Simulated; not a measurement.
# AlLi2H, a composed functional: a self-consistent calculation at fixed positions

Program: an electronic-structure code (development build), plane waves with its own PAW datasets. The cell is a known structure type with other elements put in, then strained and with its atoms displaced. It was generated, and needn't be a real material.

## Input

Lengths are in Å, energies in eV and positions fractional. Keys for the starting density, mixing and convergence are left out.

```yaml
crystal:
  lattice:
    - [0.006028, 2.721092, 2.720353]
    - [2.715826, 0.004503, 2.721878]
    - [2.715116, 2.721907, 0.005212]
  atoms:
    - { symbol: Al, position: [0.995364, 0.020423, 0.962043] }
    - { symbol: Li, position: [0.460087, 0.523832, 0.539908] }
    - { symbol: Li, position: [0.27913, 0.246853, 0.260878] }
    - { symbol: H, position: [0.758631, 0.771337, 0.718462] }
kpoints:
  mp_grid: { grid: [6, 6, 6], shift: [0.0, 0.0, 0.0] }
magnetization:
  spin_polarized: false
scf:
  occupations: { method: fermi_dirac }
  lower_state_search: "off"
hamiltonian:
  pseudopotentials: { kind: paw }
  xc:
    exchange: { pbe: { weight: 1.0, kappa: 1.088, mu: 0.1396 } }
    correlation: lda
basis:
  ecutwfc: 420
```

## Result

- Free energy: -963.8327 eV per cell, -240.9582 eV per atom (its zero depends on the PAW datasets)
- Energy extrapolated to zero smearing: -963.8085 eV per cell
- Valence electrons: 10
- k-points at the start of the run: 112
- Spin: not polarised

Electrons near each atom are the smooth valence density's integral over a sphere (radii in Å: Al 1.40, Li 1.40, H 0.66). The spheres may overlap, only waves up to 11 Å⁻¹ are summed, and the values aren't ionic charges.

| Atom | Electrons |
|---|---|
| Al 1 | 2.19 |
| Li 2 | 3.11 |
| Li 3 | 3.39 |
| H 4 | 0.53 |

Long-wave Fourier components of the smooth valence density, as its integral over the cell times exp(-iG·r), in electrons:

| h k l | d, Å | Re | Im |
|---|---|---|---|
| 1 1 1 | 3.143 | -0.82 | 1.59 |
| 0 1 0 | 3.136 | -1.15 | -1.04 |
| 0 0 1 | 3.135 | -1.51 | -0.58 |
| 1 0 0 | 3.134 | -1.55 | -1.67 |
| 1 0 1 | 2.719 | -0.25 | 0.43 |
| 1 1 0 | 2.719 | -0.28 | 0.55 |
| 0 1 1 | 2.712 | -0.46 | -0.61 |
| 2 1 1 | 1.924 | 2.97 | -0.47 |
| 1 2 1 | 1.923 | 3.01 | -0.77 |
| 1 1 2 | 1.922 | 2.91 | -0.94 |
| 0 1 -1 | 1.921 | 3.05 | 0.19 |
| 1 -1 0 | 1.919 | 2.94 | 0.28 |
| 1 0 -1 | 1.918 | 2.86 | 0.46 |
| 2 1 2 | 1.641 | -2.09 | -0.78 |

This state isn't known to be the ground state.
